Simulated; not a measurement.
# O8B4Br2La2, LDA: a self-consistent calculation at fixed positions

Program: an electronic-structure code (development build), plane waves with its own PAW datasets. The cell is a known structure type with other elements put in, then strained and with its atoms displaced. It was generated, and needn't be a real material.

## Input

Lengths are in Å, energies in eV and positions fractional. Keys for the starting density, mixing and convergence are left out.

```yaml
crystal:
  lattice:
    - [4.294348, 0.118298, -0.009653]
    - [2.238621, 6.43719, -0.023486]
    - [0.124143, 1.144205, 8.073696]
  atoms:
    - { symbol: O, position: [0.518629, 0.618565, 0.190697] }
    - { symbol: O, position: [0.471394, 0.365843, 0.818389] }
    - { symbol: B, position: [0.434275, 0.436668, 0.186288] }
    - { symbol: B, position: [0.566924, 0.564031, 0.804457] }
    - { symbol: O, position: [0.656484, 0.233836, 0.217497] }
    - { symbol: O, position: [0.371598, 0.76125, 0.791104] }
    - { symbol: B, position: [0.841695, 0.630703, 0.148108] }
    - { symbol: B, position: [0.156628, 0.350916, 0.849072] }
    - { symbol: O, position: [0.113397, 0.45196, 0.167792] }
    - { symbol: O, position: [0.893034, 0.534112, 0.835498] }
    - { symbol: O, position: [0.833581, 0.844655, 0.090326] }
    - { symbol: O, position: [0.170474, 0.144024, 0.916403] }
    - { symbol: Br, position: [0.845524, 0.798859, 0.457187] }
    - { symbol: Br, position: [0.123128, 0.213902, 0.525036] }
    - { symbol: La, position: [0.207199, 0.0381, 0.218101] }
    - { symbol: La, position: [0.789824, 0.962047, 0.787463] }
kpoints:
  mp_grid: { grid: [5, 3, 3], shift: [0.5, 0.0, 0.5] }
magnetization:
  spin_polarized: false
scf:
  occupations: { method: fermi_dirac }
  lower_state_search: "off"
hamiltonian:
  pseudopotentials: { kind: paw }
  xc: lda
basis:
  ecutwfc: 420
```

## Result

- Free energy: -22603.0449 eV per cell, -1412.6903 eV per atom (its zero depends on the PAW datasets)
- Energy extrapolated to zero smearing: -22603.0449 eV per cell
- Valence electrons: 96
- k-points at the start of the run: 23
- Spin: not polarised

Electrons near each atom are the smooth valence density's integral over a sphere (radii in Å: O 0.95, B 1.15, Br 1.40, La 1.40). The spheres may overlap, only waves up to 11 Å⁻¹ are summed, and the values aren't ionic charges.

| Atom | Electrons |
|---|---|
| O 1 | 5.93 |
| O 2 | 5.89 |
| B 3 | 5.28 |
| B 4 | 5.15 |
| O 5 | 5.86 |
| O 6 | 5.90 |
| B 7 | 4.80 |
| B 8 | 5.11 |
| O 9 | 6.07 |
| O 10 | 6.06 |
| O 11 | 5.75 |
| O 12 | 5.79 |
| Br 13 | 6.13 |
| Br 14 | 6.13 |
| La 15 | 8.17 |
| La 16 | 8.10 |

Long-wave Fourier components of the smooth valence density, as its integral over the cell times exp(-iG·r), in electrons:

| h k l | d, Å | Re | Im |
|---|---|---|---|
| 0 0 1 | 8.077 | 19.5 | -1.18 |
| 0 1 0 | 6.313 | 0.98 | -0.92 |
| 0 1 1 | 5.342 | -6.64 | 0.05 |
| 0 1 -1 | 4.673 | -3.26 | -0.04 |
| 1 1 0 | 4.114 | -5.87 | -0.90 |
| 0 0 2 | 4.039 | -23.0 | 1.93 |
| 1 0 0 | 4.015 | 3.71 | 0.61 |
| 1 1 1 | 3.751 | -0.49 | -0.48 |
| 1 0 -1 | 3.644 | -1.79 | 0.15 |
| 0 1 2 | 3.636 | 9.52 | 0.66 |
| 1 1 -1 | 3.586 | -1.37 | 0.91 |
| 1 0 1 | 3.549 | -1.06 | -1.42 |
| 0 1 -2 | 3.208 | 3.66 | -0.73 |
| 0 2 0 | 3.156 | -0.75 | 0.55 |

This state isn't known to be the ground state.
